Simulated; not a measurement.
# NH2, PBE: a self-consistent calculation at fixed positions

Program: an electronic-structure code (development build), plane waves with its own PAW datasets. The system is an isolated atom, molecule or cluster in a periodic box.

## Input

Lengths are in Å, energies in eV and positions fractional. Keys for the starting density, mixing and convergence are left out.

```yaml
crystal:
  lattice:
    - [11.371092, 0.0, 0.0]
    - [0.0, 9.732202, 0.0]
    - [0.0, 0.0, 10.856659]
  atoms:
    - { symbol: "N", position: [0.4873526, 0.513593038, 0.533459991], spin: 1.0 }
    - { symbol: H, position: [0.430022421, 0.486406962, 0.466540009], spin: 0.0 }
    - { symbol: H, position: [0.569977579, 0.487539625, 0.50623884], spin: 0.0 }
kpoints:
  mp_grid: { grid: [1, 1, 1], shift: [0.0, 0.0, 0.0] }
magnetization:
  spin_polarized: true
scf:
  occupations: { method: fermi_dirac, width: 0.0124 }
hamiltonian:
  pseudopotentials: { kind: paw }
  xc: pbe
basis:
  ecutwfc: 420
```

## Result

- Free energy: -414.0835 eV per cell, -138.0278 eV per atom (its zero depends on the PAW datasets)
- Energy extrapolated to zero smearing: -414.0835 eV per cell
- Valence electrons: 7
- k-points at the start of the run: 1
- Spin: collinear
- Total spin moment of the cell: about 1.0 μB

Electrons near each atom are the smooth valence density's integral over a sphere (radii in Å: N 1.02, H 0.66). The spheres may overlap, only waves up to 11 Å⁻¹ are summed, and the values aren't ionic charges. The spin moments are the program's own, from other spheres that don't overlap.

| Atom | Electrons | Spin moment, μB |
|---|---|---|
| N 1 | 4.97 | 0.24 |
| H 2 | 0.98 | 0.00 |
| H 3 | 0.97 | -0.01 |

Long-wave Fourier components of the smooth valence density, as its integral over the cell times exp(-iG·r), in electrons:

| h k l | d, Å | Re | Im |
|---|---|---|---|
| 1 0 0 | 11.371 | -6.62 | -0.43 |
| 0 0 1 | 10.857 | -6.59 | 1.00 |
| 0 1 0 | 9.732 | -6.66 | 0.34 |
| 1 0 1 | 7.852 | 6.26 | -0.58 |
| 1 0 -1 | 7.852 | 6.21 | 1.36 |
| 1 1 0 | 7.394 | 6.35 | 0.07 |
| 1 -1 0 | 7.394 | 6.26 | 0.74 |
| 0 1 1 | 7.247 | 6.15 | -1.26 |
| 0 1 -1 | 7.247 | 6.41 | 0.63 |
| 1 1 1 | 6.111 | -5.88 | 0.87 |
| 1 1 -1 | 6.111 | -6.08 | -1.00 |
| 1 -1 1 | 6.111 | -6.06 | 0.22 |
| 1 -1 -1 | 6.111 | -5.76 | -1.59 |
| 2 0 0 | 5.686 | 5.61 | 0.77 |

This state isn't known to be the ground state.
